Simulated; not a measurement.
# NCH4F, PBE: a self-consistent calculation at fixed positions

Program: an electronic-structure code (development build), plane waves with its own PAW datasets. The system is an isolated atom, molecule or cluster in a periodic box.

## Input

Lengths are in Å, energies in eV and positions fractional. Keys for the starting density, mixing and convergence are left out.

```yaml
crystal:
  lattice:
    - [10.474509, 0.0, 0.0]
    - [0.0, 10.469994, 0.0]
    - [0.0, 0.0, 10.882616]
  atoms:
    - { symbol: "N", position: [0.506135617, 0.518971925, 0.401876728] }
    - { symbol: C, position: [0.502535202, 0.479969227, 0.531572171] }
    - { symbol: H, position: [0.552655987, 0.592366435, 0.40647783] }
    - { symbol: H, position: [0.40745785, 0.547757902, 0.392177855] }
    - { symbol: F, position: [0.459483743, 0.591295262, 0.607822145] }
    - { symbol: H, position: [0.44147189, 0.407633565, 0.542170179] }
    - { symbol: H, position: [0.59254215, 0.455022401, 0.553567212] }
kpoints:
  mp_grid: { grid: [1, 1, 1], shift: [0.0, 0.0, 0.0] }
magnetization:
  spin_polarized: false
scf:
  occupations: { method: fixed }
  lower_state_search: "off"
hamiltonian:
  pseudopotentials: { kind: paw }
  xc: pbe
basis:
  ecutwfc: 420
```

## Result

- Free energy: -1506.3241 eV per cell, -215.1892 eV per atom (its zero depends on the PAW datasets)
- Valence electrons: 20
- k-points at the start of the run: 1
- Spin: not polarised

Electrons near each atom are the smooth valence density's integral over a sphere (radii in Å: N 1.02, C 1.06, H 0.66, F 0.96). The spheres may overlap, only waves up to 11 Å⁻¹ are summed, and the values aren't ionic charges.

| Atom | Electrons |
|---|---|
| N 1 | 5.50 |
| C 2 | 4.81 |
| H 3 | 1.20 |
| H 4 | 0.86 |
| F 5 | 6.72 |
| H 6 | 1.01 |
| H 7 | 1.00 |

Long-wave Fourier components of the smooth valence density, as its integral over the cell times exp(-iG·r), in electrons:

| h k l | d, Å | Re | Im |
|---|---|---|---|
| 0 0 1 | 10.883 | -16.3 | 1.74 |
| 1 0 0 | 10.475 | -18.7 | -1.52 |
| 0 1 0 | 10.470 | -17.8 | 3.88 |
| 1 0 1 | 7.547 | 16.3 | -0.50 |
| 1 0 -1 | 7.547 | 14.3 | 2.73 |
| 0 1 1 | 7.545 | 13.2 | -3.87 |
| 0 1 -1 | 7.545 | 16.0 | -1.70 |
| 1 1 0 | 7.405 | 17.6 | -2.48 |
| 1 -1 0 | 7.405 | 15.8 | 4.86 |
| 1 1 1 | 6.122 | -13.8 | 3.36 |
| 1 1 -1 | 6.122 | -14.9 | 0.21 |
| 1 -1 1 | 6.122 | -15.1 | -3.09 |
| 1 -1 -1 | 6.122 | -10.8 | -3.92 |
| 0 0 2 | 5.441 | 7.63 | -2.87 |

This state isn't known to be the ground state.
